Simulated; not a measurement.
# ScRh3, a composed functional: a self-consistent calculation at fixed positions

Program: an electronic-structure code (development build), plane waves with its own PAW datasets. The cell is a known structure type with other elements put in, at an estimated volume. It was generated, and needn't be a real material.

## Input

Lengths are in Å, energies in eV and positions fractional. Keys for the starting density, mixing and convergence are left out.

```yaml
crystal:
  lattice:
    - [3.94441, 0.0, 0.0]
    - [0.0, 3.94441, 0.0]
    - [0.0, 0.0, 3.94441]
  atoms:
    - { symbol: Sc, position: [0.0, 0.0, 0.0] }
    - { symbol: Rh, position: [0.0, 0.5, 0.5] }
    - { symbol: Rh, position: [0.5, 0.0, 0.5] }
    - { symbol: Rh, position: [0.5, 0.5, 0.0] }
kpoints:
  mp_grid: { grid: [5, 5, 5], shift: [0.5, 0.5, 0.5] }
magnetization:
  spin_polarized: false
scf:
  occupations: { method: fermi_dirac, width: 0.0591 }
  lower_state_search: "off"
hamiltonian:
  pseudopotentials: { kind: paw }
  xc: { exchange: { pbe: 0.18, rpbe: 0.82 }, correlation: lda }
basis:
  ecutwfc: 420
```

## Result

- Free energy: -21541.9161 eV per cell, -5385.4790 eV per atom (its zero depends on the PAW datasets)
- Energy extrapolated to zero smearing: -21541.8958 eV per cell
- Valence electrons: 62
- k-points at the start of the run: 10
- Spin: not polarised

Electrons near each atom are the smooth valence density's integral over a sphere (radii in Å: Sc 1.40, Rh 1.40). The spheres may overlap, only waves up to 11 Å⁻¹ are summed, and the values aren't ionic charges.

| Atom | Electrons |
|---|---|
| Sc 1 | 9.82 |
| Rh 2 | 16.35 |
| Rh 3 | 16.35 |
| Rh 4 | 16.35 |

Long-wave Fourier components of the smooth valence density, as its integral over the cell times exp(-iG·r), in electrons:

| h k l | d, Å | Re | Im |
|---|---|---|---|
| 0 0 1 | 3.944 | -5.15 | 0.00 |
| 0 1 0 | 3.944 | -5.15 | 0.00 |
| 1 0 0 | 3.944 | -5.15 | 0.00 |
| 0 1 1 | 2.789 | -4.14 | 0.00 |
| 0 1 -1 | 2.789 | -4.14 | 0.00 |
| 1 0 1 | 2.789 | -4.14 | 0.00 |
| 1 0 -1 | 2.789 | -4.14 | 0.00 |
| 1 1 0 | 2.789 | -4.14 | 0.00 |
| 1 -1 0 | 2.789 | -4.14 | 0.00 |
| 1 1 1 | 2.277 | 28.9 | 0.00 |
| 1 1 -1 | 2.277 | 28.9 | 0.00 |
| 1 -1 1 | 2.277 | 28.9 | 0.00 |
| 1 -1 -1 | 2.277 | 28.9 | 0.00 |
| 0 0 2 | 1.972 | 23.7 | 0.00 |

This state isn't known to be the ground state.
